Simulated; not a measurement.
# TlPb, a composed functional: a self-consistent calculation at fixed positions

Program: an electronic-structure code (development build), plane waves with its own PAW datasets. The cell is a known structure type with other elements put in, at an estimated volume, with no exact symmetry. It was generated, and needn't be a real material.

## Input

Lengths are in Å, energies in eV and positions fractional. Keys for the starting density, mixing and convergence are left out.

```yaml
crystal:
  lattice:
    - [3.78916267, 0.02611832, -0.0123683]
    - [0.02611832, 3.83284848, -0.07137928]
    - [-0.0123683, -0.07137928, 3.89066625]
  atoms:
    - { symbol: Tl, position: [0.518816, 0.526758, 0.51604] }
    - { symbol: Pb, position: [0.080618, 0.946556, 0.090388] }
kpoints:
  mp_grid: { grid: [5, 5, 5], shift: [0.5, 0.0, 0.5] }
magnetization:
  spin_polarized: false
scf:
  occupations: { method: fermi_dirac }
  lower_state_search: "off"
hamiltonian:
  pseudopotentials: { kind: paw }
  xc: { exchange: slater, correlation: pbe }
basis:
  ecutwfc: 420
```

## Result

- Free energy: -22556.0623 eV per cell, -11278.0311 eV per atom (its zero depends on the PAW datasets)
- Energy extrapolated to zero smearing: -22556.0403 eV per cell
- Valence electrons: 27
- k-points at the start of the run: 63
- Spin: not polarised

Electrons near each atom are the smooth valence density's integral over a sphere (radii in Å: Tl 1.40, Pb 1.40). The spheres may overlap, only waves up to 11 Å⁻¹ are summed, and the values aren't ionic charges.

| Atom | Electrons |
|---|---|
| Tl 1 | 11.30 |
| Pb 2 | 11.98 |

Long-wave Fourier components of the smooth valence density, as its integral over the cell times exp(-iG·r), in electrons:

| h k l | d, Å | Re | Im |
|---|---|---|---|
| 0 0 1 | 3.889 | -0.77 | -4.13 |
| 0 1 0 | 3.831 | 0.24 | 4.45 |
| 1 0 0 | 3.789 | -0.45 | -3.43 |
| 0 1 -1 | 2.781 | 10.5 | 4.92 |
| 1 0 -1 | 2.722 | 12.8 | 0.30 |
| 1 1 0 | 2.712 | 12.4 | -2.85 |
| 1 0 1 | 2.705 | 9.06 | -7.12 |
| 0 1 1 | 2.680 | 12.1 | -3.10 |
| 1 -1 0 | 2.676 | 10.3 | -4.55 |
| 1 1 -1 | 2.257 | 0.18 | 2.86 |
| 1 -1 1 | 2.227 | -3.74 | -4.77 |
| 1 1 1 | 2.193 | -0.47 | -1.65 |
| 1 -1 -1 | 2.183 | 0.36 | -2.00 |
| 0 0 2 | 1.944 | 5.19 | -4.37 |

This state isn't known to be the ground state.
